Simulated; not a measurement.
# Rb2F5V2, PBE: a self-consistent calculation at fixed positions

Program: an electronic-structure code (development build), plane waves with its own PAW datasets. The cell is a crystal's, with a point defect. It was generated, and needn't be a real material.

## Input

Lengths are in Å, energies in eV and positions fractional. Keys for the starting density, mixing and convergence are left out.

```yaml
crystal:
  lattice:
    - [4.184709, 0.031699, -4.045405]
    - [0.000559, 4.220171, -0.03114]
    - [4.188869, -0.030581, 4.049565]
  atoms:
    - { symbol: Rb, position: [0.019007, 0.922412, 0.967109] }
    - { symbol: Rb, position: [0.489646, 0.033524, 0.465963] }
    - { symbol: F, position: [0.246046, 0.59114, 0.256154] }
    - { symbol: F, position: [0.746197, 0.446973, 0.722624] }
    - { symbol: F, position: [0.276756, 0.474837, 0.749421] }
    - { symbol: F, position: [0.789756, 0.445915, 0.21991] }
    - { symbol: F, position: [0.508136, 0.007165, 0.005821] }
    - { symbol: V, position: [0.941403, 0.504176, 0.521361] }
    - { symbol: V, position: [0.520204, 0.499665, 0.030567] }
kpoints:
  mp_grid: { grid: [3, 4, 3], shift: [0.0, 0.5, 0.5] }
magnetization:
  spin_polarized: false
scf:
  occupations: { method: fermi_dirac }
  lower_state_search: "off"
hamiltonian:
  pseudopotentials: { kind: paw }
  xc: pbe
basis:
  ecutwfc: 420
```

## Result

- Free energy: -16402.9985 eV per cell, -1822.5554 eV per atom (its zero depends on the PAW datasets)
- Energy extrapolated to zero smearing: -16402.7739 eV per cell
- Valence electrons: 79
- k-points at the start of the run: 18
- Spin: not polarised

Electrons near each atom are the smooth valence density's integral over a sphere (radii in Å: Rb 1.40, F 0.96, V 1.40). The spheres may overlap, only waves up to 11 Å⁻¹ are summed, and the values aren't ionic charges.

| Atom | Electrons |
|---|---|
| Rb 1 | 7.53 |
| Rb 2 | 7.53 |
| F 3 | 6.71 |
| F 4 | 6.87 |
| F 5 | 6.69 |
| F 6 | 6.75 |
| F 7 | 6.71 |
| V 8 | 13.07 |
| V 9 | 12.28 |

Long-wave Fourier components of the smooth valence density, as its integral over the cell times exp(-iG·r), in electrons:

| h k l | d, Å | Re | Im |
|---|---|---|---|
| 0 0 1 | 5.823 | 6.19 | -0.92 |
| 1 0 0 | 5.817 | -6.66 | 4.27 |
| 0 1 0 | 4.220 | -25.8 | -0.19 |
| 1 0 1 | 4.187 | -14.1 | 0.93 |
| 1 0 -1 | 4.047 | -13.4 | -4.88 |
| 0 1 -1 | 3.434 | 2.11 | 3.25 |
| 1 1 0 | 3.434 | 0.14 | -1.44 |
| 0 1 1 | 3.400 | 8.66 | 1.88 |
| 1 -1 0 | 3.398 | -12.0 | -8.55 |
| 1 1 1 | 2.973 | 16.6 | 0.59 |
| 1 -1 1 | 2.972 | 17.5 | 6.08 |
| 1 1 -1 | 2.943 | 18.7 | 4.96 |
| 0 0 2 | 2.911 | 7.51 | -5.89 |
| 2 0 0 | 2.908 | 6.70 | 6.45 |

This state isn't known to be the ground state.
